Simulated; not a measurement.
# Ni4CeHg, PBE: a self-consistent calculation at fixed positions

Program: an electronic-structure code (development build), plane waves with its own PAW datasets. The cell is a known structure type with other elements put in, then strained and with its atoms displaced. It was generated, and needn't be a real material.

## Input

Lengths are in Å, energies in eV and positions fractional. Keys for the starting density, mixing and convergence are left out.

```yaml
crystal:
  lattice:
    - [-0.039052, 3.66969, 3.698933]
    - [3.660418, 0.059833, 3.600048]
    - [3.764545, 3.674932, -0.044294]
  atoms:
    - { symbol: Ni, position: [0.622331, 0.61303, 0.638067] }
    - { symbol: Ni, position: [0.119733, 0.635172, 0.627906] }
    - { symbol: Ni, position: [0.623264, 0.626094, 0.127267] }
    - { symbol: Ni, position: [0.621506, 0.129853, 0.631714] }
    - { symbol: Ce, position: [0.274625, 0.252924, 0.244371] }
    - { symbol: Hg, position: [0.018075, 0.98416, 0.003449] }
kpoints:
  mp_grid: { grid: [4, 4, 4], shift: [0.5, 0.0, 0.0] }
magnetization:
  spin_polarized: false
scf:
  occupations: { method: fermi_dirac }
  lower_state_search: "off"
hamiltonian:
  pseudopotentials: { kind: paw }
  xc: pbe
basis:
  ecutwfc: 420
```

## Result

- Free energy: -43749.5073 eV per cell, -7291.5845 eV per atom (its zero depends on the PAW datasets)
- Energy extrapolated to zero smearing: -43749.4067 eV per cell
- Valence electrons: 104
- k-points at the start of the run: 32
- Spin: not polarised

Electrons near each atom are the smooth valence density's integral over a sphere (radii in Å: Ni 1.38, Ce 1.40, Hg 1.40). The spheres may overlap, only waves up to 11 Å⁻¹ are summed, and the values aren't ionic charges.

| Atom | Electrons |
|---|---|
| Ni 1 | 17.53 |
| Ni 2 | 17.49 |
| Ni 3 | 17.51 |
| Ni 4 | 17.55 |
| Ce 5 | 9.41 |
| Hg 6 | 18.65 |

Long-wave Fourier components of the smooth valence density, as its integral over the cell times exp(-iG·r), in electrons:

| h k l | d, Å | Re | Im |
|---|---|---|---|
| 0 0 1 | 4.308 | -4.64 | 15.8 |
| 1 0 0 | 4.301 | -7.78 | 12.9 |
| 1 1 1 | 4.242 | -6.68 | -14.1 |
| 0 1 0 | 4.150 | -6.94 | 15.9 |
| 0 1 1 | 3.729 | 8.37 | 1.03 |
| 1 1 0 | 3.669 | 10.4 | 0.92 |
| 1 0 1 | 3.642 | 6.80 | -1.18 |
| 1 0 -1 | 2.668 | 14.6 | -0.60 |
| 1 1 2 | 2.629 | 14.4 | -1.80 |
| 2 1 1 | 2.605 | 14.1 | -3.10 |
| 1 -1 0 | 2.582 | 14.0 | -5.13 |
| 1 2 1 | 2.566 | 14.0 | -1.50 |
| 0 1 -1 | 2.565 | 13.8 | 2.28 |
| 0 1 2 | 2.273 | 26.4 | 18.3 |

This state isn't known to be the ground state.
